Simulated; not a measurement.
# Cl4O4Sm4, PBE: a self-consistent calculation at fixed positions

Program: an electronic-structure code (development build), plane waves with its own PAW datasets. The cell is a known structure type with other elements put in, at an estimated volume. It was generated, and needn't be a real material.

## Input

Lengths are in Å, energies in eV and positions fractional. Keys for the starting density, mixing and convergence are left out.

```yaml
crystal:
  lattice:
    - [8.12139983, 0.0, 0.0]
    - [0.0, 4.06069991, 0.0]
    - [0.0, 0.0, 6.78430427]
  atoms:
    - { symbol: Cl, position: [0.0, 0.5, 0.635] }
    - { symbol: Cl, position: [0.5, 0.5, 0.635] }
    - { symbol: Cl, position: [0.25, 0.0, 0.365] }
    - { symbol: Cl, position: [0.75, 0.0, 0.365] }
    - { symbol: O, position: [0.0, 0.0, 0.0] }
    - { symbol: O, position: [0.5, 0.0, 0.0] }
    - { symbol: O, position: [0.25, 0.5, 0.0] }
    - { symbol: O, position: [0.75, 0.5, 0.0] }
    - { symbol: Sm, position: [0.0, 0.5, 0.178], spin: 5.0 }
    - { symbol: Sm, position: [0.5, 0.5, 0.178], spin: 5.0 }
    - { symbol: Sm, position: [0.25, 0.0, 0.822], spin: 5.0 }
    - { symbol: Sm, position: [0.75, 0.0, 0.822], spin: 5.0 }
kpoints:
  mp_grid: { grid: [3, 5, 3], shift: [0.0, 0.5, 0.0] }
magnetization:
  spin_polarized: true
scf:
  occupations: { method: cold, width: 0.0426 }
hamiltonian:
  pseudopotentials: { kind: paw }
  xc: pbe
basis:
  ecutwfc: 420
```

## Result

- Free energy: -39588.5793 eV per cell, -3299.0483 eV per atom (its zero depends on the PAW datasets)
- Energy extrapolated to zero smearing: -39588.5783 eV per cell
- Valence electrons: 116
- k-points at the start of the run: 23 (the crystal's symmetry wasn't imposed)
- Spin: collinear
- Total spin moment of the cell: about 20.0 μB

Electrons near each atom are the smooth valence density's integral over a sphere (radii in Å: Cl 1.28, O 0.95, Sm 1.40). The spheres may overlap, only waves up to 11 Å⁻¹ are summed, and the values aren't ionic charges. The spin moments are the program's own, from other spheres that don't overlap.

| Atom | Electrons | Spin moment, μB |
|---|---|---|
| Cl 1 | 6.24 | -0.04 |
| Cl 2 | 6.24 | -0.03 |
| Cl 3 | 6.24 | -0.04 |
| Cl 4 | 6.24 | -0.04 |
| O 5 | 5.66 | -0.18 |
| O 6 | 5.66 | -0.18 |
| O 7 | 5.66 | -0.18 |
| O 8 | 5.66 | -0.18 |
| Sm 9 | 13.64 | 5.02 |
| Sm 10 | 13.64 | 5.02 |
| Sm 11 | 13.64 | 5.02 |
| Sm 12 | 13.64 | 5.02 |

Long-wave Fourier components of the smooth valence density, as its integral over the cell times exp(-iG·r), in electrons:

| h k l | d, Å | Re | Im |
|---|---|---|---|
| 0 0 1 | 6.784 | 30.8 | 0.00 |
| 2 0 1 | 3.484 | 0.00 | -22.6 |
| 2 0 -1 | 3.484 | 0.00 | 22.6 |
| 0 1 1 | 3.484 | 0.00 | 22.6 |
| 0 1 -1 | 3.484 | 0.00 | -22.6 |
| 0 0 2 | 3.392 | -6.22 | 0.00 |
| 2 1 0 | 2.871 | -28.8 | 0.01 |
| 2 -1 0 | 2.871 | -28.8 | -0.01 |
| 3 0 0 | 2.707 | -0.03 | 0.00 |
| 2 1 1 | 2.644 | 10.9 | 0.00 |
| 2 1 -1 | 2.644 | 10.9 | 0.00 |
| 2 -1 1 | 2.644 | 10.9 | 0.00 |
| 2 -1 -1 | 2.644 | 10.9 | 0.00 |
| 2 0 2 | 2.603 | 0.00 | -34.6 |

This state isn't known to be the ground state. An open f shell has many self-consistent states, and a run often ends in a higher one.
